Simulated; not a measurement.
# Rh3B2Er, PBE: a self-consistent calculation at fixed positions

Program: an electronic-structure code (development build), plane waves with its own PAW datasets. The cell is strained, with displaced atoms. It was generated, and needn't be a real material.

## Input

Lengths are in Å, energies in eV and positions fractional. Keys for the starting density, mixing and convergence are left out.

```yaml
crystal:
  lattice:
    - [5.188175, 0.002607, 0.114922]
    - [2.591829, -4.502736, 0.104419]
    - [-0.019458, 0.031399, -3.018545]
  atoms:
    - { symbol: Rh, position: [0.486422, 0.48919, 0.564278] }
    - { symbol: Rh, position: [0.990381, 0.497616, 0.494782] }
    - { symbol: B, position: [0.355145, 0.340279, 0.981326] }
    - { symbol: B, position: [0.667236, 0.664156, 0.026418] }
    - { symbol: Er, position: [0.983041, 0.003247, 0.025527] }
    - { symbol: Rh, position: [0.48118, 0.037652, 0.547874] }
kpoints:
  mp_grid: { grid: [4, 4, 6], shift: [0.5, 0.0, 0.0] }
magnetization:
  spin_polarized: false
scf:
  occupations: { method: fermi_dirac }
  lower_state_search: "off"
hamiltonian:
  pseudopotentials: { kind: paw }
  xc: pbe
basis:
  ecutwfc: 420
```

## Result

- Free energy: -31608.0784 eV per cell, -5268.0131 eV per atom (its zero depends on the PAW datasets)
- Energy extrapolated to zero smearing: -31607.7789 eV per cell
- Valence electrons: 79
- k-points at the start of the run: 48
- Spin: not polarised

Electrons near each atom are the smooth valence density's integral over a sphere (radii in Å: Rh 1.40, B 1.15, Er 1.40). The spheres may overlap, only waves up to 11 Å⁻¹ are summed, and the values aren't ionic charges.

| Atom | Electrons |
|---|---|
| Rh 1 | 17.26 |
| Rh 2 | 16.94 |
| B 3 | 3.93 |
| B 4 | 3.18 |
| Er 5 | 20.24 |
| Rh 6 | 17.10 |

Long-wave Fourier components of the smooth valence density, as its integral over the cell times exp(-iG·r), in electrons:

| h k l | d, Å | Re | Im |
|---|---|---|---|
| 0 1 0 | 4.503 | 1.60 | -4.71 |
| 1 0 0 | 4.498 | 1.85 | 0.12 |
| 1 1 0 | 4.492 | 2.33 | 4.40 |
| 0 0 1 | 3.017 | -13.7 | 4.74 |
| 1 -1 0 | 2.600 | 6.24 | -2.06 |
| 1 2 0 | 2.597 | 6.47 | 2.69 |
| 2 1 0 | 2.594 | 5.79 | -1.39 |
| 1 1 -1 | 2.546 | 22.4 | 0.40 |
| 0 1 -1 | 2.531 | 19.5 | 5.16 |
| 1 0 -1 | 2.522 | 18.2 | 11.2 |
| 1 0 1 | 2.489 | 20.2 | -5.97 |
| 0 1 1 | 2.483 | 21.3 | -0.23 |
| 1 1 1 | 2.465 | 19.8 | -1.25 |
| 0 2 0 | 2.252 | 33.5 | -2.77 |

This state isn't known to be the ground state.
